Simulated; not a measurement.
# Al2N2LuFe2O4, r2SCAN +U: a self-consistent calculation at fixed positions

Program: an electronic-structure code (development build), plane waves with its own PAW datasets. The cell is a stack of two films. It was generated, and needn't be a real material.

## Input

Lengths are in Å, energies in eV and positions fractional. Keys for the starting density, mixing and convergence are left out.

```yaml
crystal:
  lattice:
    - [3.240844, -0.114947, -0.06428]
    - [-1.719969, 2.828528, 0.021046]
    - [-0.284133, -0.056627, 14.67259]
  symmetry: { detect: false, time_reversal: true }
  atoms:
    - { symbol: Al, position: [0.942773, 0.727578, 0.096933] }
    - { symbol: Al, position: [0.267753, 0.394995, 0.250281] }
    - { symbol: "N", position: [0.947776, 0.746455, 0.215697] }
    - { symbol: "N", position: [0.268208, 0.383692, 0.058303] }
    - { symbol: Lu, position: [0.737275, 0.296382, 0.954734] }
    - { symbol: Fe, position: [0.057474, 0.959083, 0.724762], spin: 4.0 }
    - { symbol: Fe, position: [0.730591, 0.295001, 0.538002], spin: 4.0 }
    - { symbol: O, position: [0.04653, 0.946109, 0.557802] }
    - { symbol: O, position: [0.727495, 0.282337, 0.706671] }
    - { symbol: O, position: [0.058239, 0.959164, 0.877945] }
    - { symbol: O, position: [0.72153, 0.295653, 0.391831] }
kpoints:
  mp_grid: { grid: [7, 6, 2], shift: [0.5, 0.5, 0.0] }
magnetization:
  spin_polarized: true
scf:
  occupations: { method: fermi_dirac }
  lower_state_search: standard
hamiltonian:
  pseudopotentials: { kind: paw }
  xc: r2scan
  hubbard:
    projectors: all-electron-ortho-atomic
    sites: [{ species: Fe, l: d, u: 4.74, j: 0.73 }]
basis:
  ecutwfc: 500
```

## Result

- Free energy: -27841.1805 eV per cell, -2531.0164 eV per atom (its zero depends on the PAW datasets)
- Energy extrapolated to zero smearing: -27841.1460 eV per cell
- Valence electrons: 97
- k-points at the start of the run: 42
- Spin: collinear
- Total spin moment of the cell: about 1.7 μB

Electrons near each atom are the smooth valence density's integral over a sphere (radii in Å: Al 1.40, N 1.02, Lu 1.40, Fe 1.40, O 0.95). The spheres may overlap, only waves up to 11 Å⁻¹ are summed, and the values aren't ionic charges. The spin moments are the program's own, from other spheres that don't overlap.

| Atom | Electrons | Spin moment, μB |
|---|---|---|
| Al 1 | 3.84 | 0.02 |
| Al 2 | 2.61 | 0.00 |
| N 3 | 5.23 | 0.00 |
| N 4 | 5.17 | 0.01 |
| Lu 5 | 23.53 | 0.05 |
| Fe 6 | 16.03 | -3.23 |
| Fe 7 | 15.80 | 3.78 |
| O 8 | 5.86 | 0.27 |
| O 9 | 5.86 | -0.08 |
| O 10 | 5.76 | 0.01 |
| O 11 | 5.41 | 0.65 |

Long-wave Fourier components of the smooth valence density, as its integral over the cell times exp(-iG·r), in electrons:

| h k l | d, Å | Re | Im |
|---|---|---|---|
| 0 0 1 | 14.664 | 6.17 | 23.3 |
| 0 0 2 | 7.332 | 17.0 | -1.52 |
| 0 0 3 | 4.888 | 9.28 | 12.3 |
| 0 0 4 | 3.666 | 21.6 | 15.3 |
| 0 0 5 | 2.933 | -9.85 | 32.9 |
| 1 -1 0 | 2.882 | -13.5 | -26.9 |
| 1 -1 -1 | 2.845 | -10.2 | 0.78 |
| 1 -1 1 | 2.812 | 8.75 | 4.93 |
| 0 1 0 | 2.766 | 6.13 | -27.7 |
| 0 1 -1 | 2.723 | -12.2 | -16.5 |
| 0 1 1 | 2.713 | 1.56 | 10.6 |
| 1 -1 -2 | 2.710 | -24.5 | 9.24 |
| 1 0 0 | 2.708 | 17.2 | 26.1 |
| 1 0 -1 | 2.681 | 2.31 | -11.2 |

This state isn't known to be the ground state.
